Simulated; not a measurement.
# Pb2Fe2O6, r2SCAN: a self-consistent calculation at fixed positions

Program: an electronic-structure code (development build), plane waves with its own PAW datasets. The cell is a known structure type with other elements put in, at an estimated volume. It was generated, and needn't be a real material.

## Input

Lengths are in Å, energies in eV and positions fractional. Keys for the starting density, mixing and convergence are left out.

```yaml
crystal:
  lattice:
    - [3.85398024, 0.0, 3.85398024]
    - [0.0, 3.85398024, 0.0]
    - [3.85398024, 0.0, -3.85398024]
  atoms:
    - { symbol: Pb, position: [0.0, 0.0, 0.0] }
    - { symbol: Pb, position: [0.5, 0.0, 0.5] }
    - { symbol: Fe, position: [0.0, 0.5, 0.5] }
    - { symbol: Fe, position: [0.5, 0.5, 0.0] }
    - { symbol: O, position: [0.25, 0.5, 0.75] }
    - { symbol: O, position: [0.75, 0.5, 0.25] }
    - { symbol: O, position: [0.0, 0.0, 0.5] }
    - { symbol: O, position: [0.5, 0.0, 0.0] }
    - { symbol: O, position: [0.25, 0.5, 0.25] }
    - { symbol: O, position: [0.75, 0.5, 0.75] }
kpoints:
  mp_grid: { grid: [4, 5, 4], shift: [0.5, 0.0, 0.5] }
magnetization:
  spin_polarized: true
scf:
  occupations: { method: fermi_dirac }
hamiltonian:
  pseudopotentials: { kind: paw }
  xc: r2scan
basis:
  ecutwfc: 500
```

## Result

- Free energy: -36222.6904 eV per cell, -3622.2690 eV per atom (its zero depends on the PAW datasets)
- Energy extrapolated to zero smearing: -36222.6580 eV per cell
- Valence electrons: 96
- k-points at the start of the run: 9
- Spin: collinear
- Total spin moment of the cell: about 7.9 μB

Electrons near each atom are the smooth valence density's integral over a sphere (radii in Å: Pb 1.40, Fe 1.40, O 0.95). The spheres may overlap, only waves up to 11 Å⁻¹ are summed, and the values aren't ionic charges. The spin moments are the program's own, from other spheres that don't overlap.

| Atom | Electrons | Spin moment, μB |
|---|---|---|
| Pb 1 | 11.78 | 0.02 |
| Pb 2 | 11.78 | 0.02 |
| Fe 3 | 16.51 | 3.18 |
| Fe 4 | 16.51 | 3.18 |
| O 5 | 5.69 | 0.14 |
| O 6 | 5.69 | 0.14 |
| O 7 | 5.69 | 0.14 |
| O 8 | 5.69 | 0.14 |
| O 9 | 5.69 | 0.14 |
| O 10 | 5.69 | 0.14 |

Long-wave Fourier components of the smooth valence density, as its integral over the cell times exp(-iG·r), in electrons:

| h k l | d, Å | Re | Im |
|---|---|---|---|
| 0 1 0 | 3.854 | -16.8 | 0.00 |
| 1 0 1 | 3.854 | -16.8 | 0.00 |
| 1 0 -1 | 3.854 | -16.8 | 0.00 |
| 0 0 2 | 2.725 | 26.1 | 0.00 |
| 1 1 1 | 2.725 | 26.1 | 0.00 |
| 1 1 -1 | 2.725 | 26.1 | 0.00 |
| 1 -1 1 | 2.725 | 26.1 | 0.00 |
| 1 -1 -1 | 2.725 | 26.1 | 0.00 |
| 2 0 0 | 2.725 | 26.1 | 0.00 |
| 0 1 2 | 2.225 | 12.8 | 0.00 |
| 0 1 -2 | 2.225 | 12.8 | 0.00 |
| 2 1 0 | 2.225 | 12.8 | 0.00 |
| 2 -1 0 | 2.225 | 12.8 | 0.00 |
| 0 2 0 | 1.927 | 41.3 | 0.00 |

This state isn't known to be the ground state.
